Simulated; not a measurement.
# S2O8Ti2, BLYP: a self-consistent calculation at fixed positions

Program: an electronic-structure code (development build), plane waves with its own PAW datasets. The cell is a known structure type with other elements put in, at an estimated volume. It was generated, and needn't be a real material.

## Input

Lengths are in Å, energies in eV and positions fractional. Keys for the starting density, mixing and convergence are left out.

```yaml
crystal:
  lattice:
    - [8.81747337, 0.0, 0.0]
    - [0.0, 6.8139643, 0.0]
    - [-0.53848582, 0.0, 4.80069213]
  atoms:
    - { symbol: S, position: [0.32, 0.25, 0.98], spin: 0.0 }
    - { symbol: S, position: [0.68, 0.75, 0.02], spin: 0.0 }
    - { symbol: O, position: [0.38, 0.25, 0.71], spin: 0.0 }
    - { symbol: O, position: [0.62, 0.75, 0.29], spin: 0.0 }
    - { symbol: Ti, position: [0.0, 0.0, 0.0], spin: 1.0 }
    - { symbol: Ti, position: [0.0, 0.5, 0.0], spin: -1.0 }
    - { symbol: O, position: [0.15, 0.25, 0.92], spin: 0.0 }
    - { symbol: O, position: [0.85, 0.75, 0.08], spin: 0.0 }
    - { symbol: O, position: [0.38, 0.07, 0.12], spin: 0.0 }
    - { symbol: O, position: [0.62, 0.57, 0.88], spin: 0.0 }
    - { symbol: O, position: [0.62, 0.93, 0.88], spin: 0.0 }
    - { symbol: O, position: [0.38, 0.43, 0.12], spin: 0.0 }
kpoints:
  mp_grid: { grid: [2, 3, 4], shift: [0.0, 0.5, 0.5] }
magnetization:
  spin_polarized: true
scf:
  occupations: { method: fermi_dirac, width: 0.0517 }
hamiltonian:
  pseudopotentials: { kind: paw }
  xc: blyp
basis:
  ecutwfc: 420
```

## Result

- Free energy: -11367.5822 eV per cell, -947.2985 eV per atom (its zero depends on the PAW datasets)
- Energy extrapolated to zero smearing: -11367.5388 eV per cell
- Valence electrons: 84
- k-points at the start of the run: 12
- Spin: collinear
- Total spin moment of the cell: about -1.2 μB

Electrons near each atom are the smooth valence density's integral over a sphere (radii in Å: S 1.32, O 0.95, Ti 1.40). The spheres may overlap, only waves up to 11 Å⁻¹ are summed, and the values aren't ionic charges. The spin moments are the program's own, from other spheres that don't overlap.

| Atom | Electrons | Spin moment, μB |
|---|---|---|
| S 1 | 10.24 | 0.01 |
| S 2 | 10.24 | 0.01 |
| O 3 | 5.85 | -0.18 |
| O 4 | 5.85 | -0.18 |
| Ti 5 | 10.49 | 1.39 |
| Ti 6 | 10.50 | -1.41 |
| O 7 | 5.96 | 0.00 |
| O 8 | 5.96 | 0.00 |
| O 9 | 5.83 | -0.12 |
| O 10 | 5.83 | -0.12 |
| O 11 | 5.83 | -0.12 |
| O 12 | 5.83 | -0.12 |

Long-wave Fourier components of the smooth valence density, as its integral over the cell times exp(-iG·r), in electrons:

| h k l | d, Å | Re | Im |
|---|---|---|---|
| 1 0 0 | 8.762 | -1.79 | 0.00 |
| 1 1 0 | 5.379 | -30.6 | 0.00 |
| 1 -1 0 | 5.379 | 30.6 | 0.00 |
| 0 0 1 | 4.801 | 48.9 | 0.00 |
| 1 0 -1 | 4.423 | 9.40 | 0.00 |
| 2 0 0 | 4.381 | 12.3 | 0.00 |
| 1 0 1 | 4.025 | 13.0 | 0.00 |
| 0 1 1 | 3.925 | 9.64 | 0.00 |
| 0 1 -1 | 3.925 | -9.69 | 0.00 |
| 1 1 -1 | 3.710 | -14.6 | 0.00 |
| 1 -1 -1 | 3.710 | 14.6 | 0.00 |
| 2 1 0 | 3.685 | 13.4 | 0.00 |
| 2 -1 0 | 3.685 | -13.4 | 0.00 |
| 1 1 1 | 3.466 | -14.5 | 0.00 |

This state isn't known to be the ground state.
